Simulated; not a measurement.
# ZnFeSb, PBEsol +U with spin-orbit coupling: a self-consistent calculation at fixed positions

Program: an electronic-structure code (development build), plane waves with its own PAW datasets. The cell is strained, with displaced atoms. It was generated, and needn't be a real material.

## Input

Lengths are in Å, energies in eV and positions fractional. Keys for the starting density, mixing and convergence are left out.

```yaml
crystal:
  lattice:
    - [-0.0002, 2.724565, 2.726773]
    - [2.724825, 0.000177, 2.726397]
    - [2.727219, 2.726582, -0.002217]
  atoms:
    - { symbol: Zn, position: [0.80449, 0.712894, 0.742138] }
    - { symbol: Fe, position: [0.177321, 0.304323, 0.293488], spin: 4, spin_axis: [0.70719, 0.70702, -0.00057] }
    - { symbol: Sb, position: [0.964107, 0.988375, 0.066131] }
kpoints:
  mp_grid: { grid: [6, 6, 6], shift: [0.0, 0.0, 0.0] }
magnetization:
  noncollinear: true
  spin_orbit: true
scf:
  occupations: { method: fermi_dirac }
hamiltonian:
  pseudopotentials: { kind: paw_fr }
  xc: pbesol
  hubbard:
    projectors: all-electron-ortho-atomic
    sites: [{ species: Fe, l: d, u_eff: 6.17 }]
basis:
  ecutwfc: 420
```

## Result

- Free energy: -14132.0977 eV per cell, -4710.6992 eV per atom (its zero depends on the PAW datasets)
- Energy extrapolated to zero smearing: -14132.0849 eV per cell
- Valence electrons: 43
- k-points at the start of the run: 216
- Spin: spinor wavefunctions
- Total spin moment of the cell: about (1.3, 1.5, -0.1) μB

Electrons near each atom are the smooth valence density's integral over a sphere (radii in Å: Zn 1.40, Fe 1.40, Sb 1.40). The spheres may overlap, only waves up to 11 Å⁻¹ are summed, and the values aren't ionic charges. The spin moments are the program's own, under a smooth weight round each atom that overlaps its neighbours', so an atom can show some of a neighbour's spin and they needn't add up to the total.

| Atom | Electrons | Spin moment (x, y, z), μB |
|---|---|---|
| Zn 1 | 12.46 | 0.02, 0.02, 0.00 |
| Fe 2 | 16.65 | 1.22, 1.34, -0.12 |
| Sb 3 | 14.26 | 0.04, 0.04, 0.00 |

Eigenvalues of the Hubbard occupation matrices (spin and orbital together):

- Fe 2 3d: 0.07 0.08 0.81 0.84 0.87 0.90 0.91 0.92 0.96 0.96

Long-wave Fourier components of the smooth valence density, as its integral over the cell times exp(-iG·r), in electrons:

| h k l | d, Å | Re | Im |
|---|---|---|---|
| 0 0 1 | 3.151 | 4.78 | -6.56 |
| 1 0 0 | 3.148 | 17.2 | -0.48 |
| 1 1 1 | 3.147 | 10.5 | 2.04 |
| 0 1 0 | 3.147 | 3.17 | -2.09 |
| 1 1 0 | 2.728 | -10.9 | 2.04 |
| 0 1 1 | 2.726 | -8.80 | 1.32 |
| 1 0 1 | 2.725 | -10.3 | -1.29 |
| 1 0 -1 | 1.929 | 16.3 | 6.50 |
| 0 1 -1 | 1.929 | 19.0 | 3.13 |
| 1 1 2 | 1.928 | 18.3 | -6.30 |
| 2 1 1 | 1.927 | 19.1 | 0.63 |
| 1 2 1 | 1.927 | 18.7 | -3.08 |
| 1 -1 0 | 1.927 | 16.4 | 3.37 |
| 1 1 -1 | 1.645 | 6.75 | 1.87 |

This state isn't known to be the ground state.
